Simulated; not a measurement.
# Cd3ClO3, r2SCAN: a self-consistent calculation at fixed positions

Program: an electronic-structure code (development build), plane waves with its own PAW datasets. The system is an isolated atom, molecule or cluster in a periodic box.

## Input

Lengths are in Å, energies in eV and positions fractional. Keys for the starting density, mixing and convergence are left out.

```yaml
crystal:
  lattice:
    - [11.781215, 0.0, 0.0]
    - [0.0, 10.260947, 0.0]
    - [0.0, 0.0, 11.574825]
  atoms:
    - { symbol: Cd, position: [0.434814127, 0.506469681, 0.685900765] }
    - { symbol: Cl, position: [0.55317202, 0.634617877, 0.516836484] }
    - { symbol: O, position: [0.308596667, 0.516674095, 0.536629332] }
    - { symbol: Cd, position: [0.370280837, 0.645681455, 0.388631398] }
    - { symbol: Cd, position: [0.628725816, 0.394277181, 0.46021997] }
    - { symbol: O, position: [0.559668291, 0.354318545, 0.627456516] }
    - { symbol: O, position: [0.691403333, 0.531906598, 0.314099235] }
kpoints:
  mp_grid: { grid: [1, 1, 1], shift: [0.0, 0.0, 0.0] }
magnetization:
  spin_polarized: true
scf:
  occupations: { method: fermi_dirac }
hamiltonian:
  pseudopotentials: { kind: paw }
  xc: r2scan
basis:
  ecutwfc: 500
```

## Result

- Free energy: -27583.0506 eV per cell, -3940.4358 eV per atom (its zero depends on the PAW datasets)
- Energy extrapolated to zero smearing: -27583.0088 eV per cell
- Valence electrons: 85
- k-points at the start of the run: 1
- Spin: collinear
- Total spin moment of the cell: about 2.8 μB

Electrons near each atom are the smooth valence density's integral over a sphere (radii in Å: Cd 1.40, Cl 1.28, O 0.95). The spheres may overlap, only waves up to 11 Å⁻¹ are summed, and the values aren't ionic charges. The spin moments are the program's own, from other spheres that don't overlap.

| Atom | Electrons | Spin moment, μB |
|---|---|---|
| Cd 1 | 18.48 | 0.00 |
| Cl 2 | 6.20 | 0.05 |
| O 3 | 5.35 | 0.77 |
| Cd 4 | 18.52 | 0.10 |
| Cd 5 | 18.55 | 0.00 |
| O 6 | 5.45 | 0.29 |
| O 7 | 5.25 | 1.01 |

Long-wave Fourier components of the smooth valence density, as its integral over the cell times exp(-iG·r), in electrons:

| h k l | d, Å | Re | Im |
|---|---|---|---|
| 1 0 0 | 11.781 | -60.3 | -3.15 |
| 0 0 1 | 11.575 | -60.1 | 1.37 |
| 0 1 0 | 10.261 | -65.5 | 6.20 |
| 1 0 1 | 8.257 | 47.7 | -7.51 |
| 1 0 -1 | 8.257 | 35.9 | 7.40 |
| 1 1 0 | 7.738 | 64.7 | -1.31 |
| 1 -1 0 | 7.738 | 27.4 | 5.90 |
| 0 1 1 | 7.678 | 54.6 | -8.07 |
| 0 1 -1 | 7.678 | 34.7 | 1.94 |
| 1 1 1 | 6.433 | -61.8 | 5.04 |
| 1 1 -1 | 6.433 | -30.1 | -1.03 |
| 1 -1 1 | 6.433 | -17.1 | 13.2 |
| 1 -1 -1 | 6.433 | -13.1 | -17.3 |
| 2 0 0 | 5.891 | 10.5 | 5.09 |

This state isn't known to be the ground state.
